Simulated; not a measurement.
# Rh, r2SCAN: a self-consistent calculation at fixed positions

Program: an electronic-structure code (development build), plane waves with its own PAW datasets. The system is an isolated atom, molecule or cluster in a periodic box.

## Input

Lengths are in Å, energies in eV and positions fractional. Keys for the starting density, mixing and convergence are left out.

```yaml
crystal:
  lattice:
    - [10.00556, 0.0, 0.0]
    - [0.0, 11.137848, 0.0]
    - [0.0, 0.0, 11.751453]
  atoms:
    - { symbol: Rh, position: [0.517174, 0.402502, 0.436514] }
kpoints:
  mp_grid: { grid: [1, 1, 1], shift: [0.0, 0.0, 0.0] }
magnetization:
  spin_polarized: false
scf:
  occupations: { method: fermi_dirac }
  lower_state_search: "off"
hamiltonian:
  pseudopotentials: { kind: paw }
  xc: r2scan
basis:
  ecutwfc: 500
```

## Result

- Free energy: -6408.7098 eV per cell, -6408.7098 eV per atom (its zero depends on the PAW datasets)
- Energy extrapolated to zero smearing: -6408.5312 eV per cell
- Valence electrons: 17
- k-points at the start of the run: 1
- Spin: not polarised

Electrons near each atom are the smooth valence density's integral over a sphere (radii in Å: Rh 1.40). The spheres may overlap, only waves up to 11 Å⁻¹ are summed, and the values aren't ionic charges.

| Atom | Electrons |
|---|---|
| Rh 1 | 15.85 |

Long-wave Fourier components of the smooth valence density, as its integral over the cell times exp(-iG·r), in electrons:

| h k l | d, Å | Re | Im |
|---|---|---|---|
| 0 0 1 | 11.752 | -15.2 | -6.39 |
| 0 1 0 | 11.138 | -13.4 | -9.42 |
| 1 0 0 | 10.006 | -16.1 | 1.75 |
| 0 1 1 | 8.084 | 8.42 | 13.4 |
| 0 1 -1 | 8.084 | 15.5 | 3.36 |
| 1 0 1 | 7.618 | 15.1 | 4.51 |
| 1 0 -1 | 7.618 | 13.7 | -7.63 |
| 1 1 0 | 7.443 | 13.7 | 7.58 |
| 1 -1 0 | 7.443 | 11.8 | -10.3 |
| 1 1 1 | 6.288 | -9.40 | -11.9 |
| 1 1 -1 | 6.288 | -15.1 | -1.60 |
| 1 -1 1 | 6.288 | -14.4 | 4.80 |
| 1 -1 -1 | 6.288 | -6.62 | 13.7 |
| 0 0 2 | 5.876 | 10.4 | 10.7 |

This state isn't known to be the ground state.
